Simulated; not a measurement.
# CoGa15N16, PBE +U: a self-consistent calculation at fixed positions

Program: an electronic-structure code (development build), plane waves with its own PAW datasets. The cell is a crystal's, with a point defect. It was generated, and needn't be a real material.

## Input

Lengths are in Å, energies in eV and positions fractional. Keys for the starting density, mixing and convergence are left out.

```yaml
crystal:
  lattice:
    - [-4.4909211, 4.4909211, 4.4909211]
    - [4.4909211, -4.4909211, 4.4909211]
    - [4.4909211, 4.4909211, -4.4909211]
  atoms:
    - { symbol: Co, position: [0.0, 0.0, 0.0], spin: -2.0 }
    - { symbol: Ga, position: [0.0, 0.25, 0.75] }
    - { symbol: Ga, position: [0.0, 0.5, 0.5] }
    - { symbol: Ga, position: [0.0, 0.75, 0.25] }
    - { symbol: Ga, position: [0.25, 0.0, 0.75] }
    - { symbol: Ga, position: [0.25, 0.25, 0.5] }
    - { symbol: Ga, position: [0.25, 0.5, 0.25] }
    - { symbol: Ga, position: [0.25, 0.75, 0.0] }
    - { symbol: Ga, position: [0.5, 0.0, 0.5] }
    - { symbol: Ga, position: [0.5, 0.25, 0.25] }
    - { symbol: Ga, position: [0.5, 0.5, 0.0] }
    - { symbol: Ga, position: [0.5, 0.75, 0.75] }
    - { symbol: Ga, position: [0.75, 0.0, 0.25] }
    - { symbol: Ga, position: [0.75, 0.25, 0.0] }
    - { symbol: Ga, position: [0.75, 0.5, 0.75] }
    - { symbol: Ga, position: [0.75, 0.75, 0.5] }
    - { symbol: "N", position: [0.265249932, 0.265249932, 0.265249932] }
    - { symbol: "N", position: [0.25, 0.5, 0.0] }
    - { symbol: "N", position: [0.25, 0.75, 0.75] }
    - { symbol: "N", position: [0.25, 0.0, 0.5] }
    - { symbol: "N", position: [0.5, 0.25, 0.0] }
    - { symbol: "N", position: [0.5, 0.5, 0.75] }
    - { symbol: "N", position: [0.5, 0.75, 0.5] }
    - { symbol: "N", position: [0.5, 0.0, 0.25] }
    - { symbol: "N", position: [0.75, 0.25, 0.75] }
    - { symbol: "N", position: [0.75, 0.5, 0.5] }
    - { symbol: "N", position: [0.75, 0.75, 0.25] }
    - { symbol: "N", position: [0.734750068, 0.0, 0.0] }
    - { symbol: "N", position: [0.0, 0.25, 0.5] }
    - { symbol: "N", position: [0.0, 0.5, 0.25] }
    - { symbol: "N", position: [0.0, 0.734750068, 0.0] }
    - { symbol: "N", position: [0.0, 0.0, 0.734750068] }
kpoints:
  mp_grid: { grid: [3, 3, 3], shift: [0.0, 0.0, 0.0] }
magnetization:
  spin_polarized: true
scf:
  occupations: { method: fermi_dirac, width: 0.0371 }
  lower_state_search: "off"
hamiltonian:
  pseudopotentials: { kind: paw }
  xc: pbe
  hubbard:
    projectors: all-electron-ortho-atomic
    sites: [{ species: Co, l: d, u_eff: 6.92 }]
basis:
  ecutwfc: 420
total_charge: 1
```

## Result

- Free energy: -68033.4525 eV per cell, -2126.0454 eV per atom (its zero depends on the PAW datasets)
- Valence electrons: 291
- Spin: collinear

Electrons near each atom are the smooth valence density's integral over a sphere (radii in Å: Co 1.39, Ga 1.40, N 1.02). The spheres may overlap, only waves up to 11 Å⁻¹ are summed, and the values aren't ionic charges. The spin moments are the program's own, from other spheres that don't overlap.

| Atom | Electrons | Spin moment, μB |
|---|---|---|
| Co 1 | 16.59 | -2.45 |
| Ga 2 | 13.06 | 0.00 |
| Ga 3 | 13.01 | 0.00 |
| Ga 4 | 13.06 | 0.00 |
| Ga 5 | 13.06 | 0.00 |
| Ga 6 | 13.06 | 0.00 |
| Ga 7 | 13.06 | 0.00 |
| Ga 8 | 13.06 | 0.00 |
| Ga 9 | 13.01 | 0.00 |
| Ga 10 | 13.06 | 0.00 |
| Ga 11 | 13.01 | 0.00 |
| Ga 12 | 13.06 | 0.00 |
| Ga 13 | 13.06 | 0.00 |
| Ga 14 | 13.06 | 0.00 |
| Ga 15 | 13.06 | 0.00 |
| Ga 16 | 13.06 | 0.00 |
| N 17 | 4.98 | 0.12 |
| N 18 | 4.99 | 0.02 |
| N 19 | 4.99 | 0.02 |
| N 20 | 4.99 | 0.02 |
| N 21 | 4.99 | 0.02 |
| N 22 | 4.99 | 0.02 |
| N 23 | 4.99 | 0.02 |
| N 24 | 4.99 | 0.02 |
| N 25 | 4.99 | 0.02 |
| N 26 | 4.99 | 0.02 |
| N 27 | 4.99 | 0.02 |
| N 28 | 4.98 | 0.12 |
| N 29 | 4.99 | 0.02 |
| N 30 | 4.99 | 0.02 |
| N 31 | 4.98 | 0.12 |
| N 32 | 4.98 | 0.12 |

Eigenvalues of the Hubbard occupation matrices (spin up; spin down):

- Co 1 3d: 0.10 0.10 0.10 0.99 0.99; 0.98 0.98 0.98 1.00 1.00

Long-wave Fourier components of the smooth valence density, as its integral over the cell times exp(-iG·r), in electrons:

| h k l | d, Å | Re | Im |
|---|---|---|---|
| 0 0 1 | 6.351 | 3.01 | 0.00 |
| 0 1 0 | 6.351 | 3.01 | 0.00 |
| 0 1 -1 | 6.351 | 3.01 | 0.00 |
| 1 0 0 | 6.351 | 3.01 | 0.00 |
| 1 0 -1 | 6.351 | 3.01 | 0.00 |
| 1 -1 0 | 6.351 | 3.01 | 0.00 |
| 1 1 -1 | 4.491 | 2.11 | 0.00 |
| 1 -1 1 | 4.491 | 2.11 | 0.00 |
| 1 -1 -1 | 4.491 | 2.11 | 0.00 |
| 0 1 1 | 3.667 | 2.94 | 0.72 |
| 0 1 -2 | 3.667 | 2.94 | 0.72 |
| 0 2 -1 | 3.667 | 2.94 | -0.72 |
| 1 0 1 | 3.667 | 2.94 | 0.72 |
| 1 0 -2 | 3.667 | 2.94 | 0.72 |

This state isn't known to be the ground state.
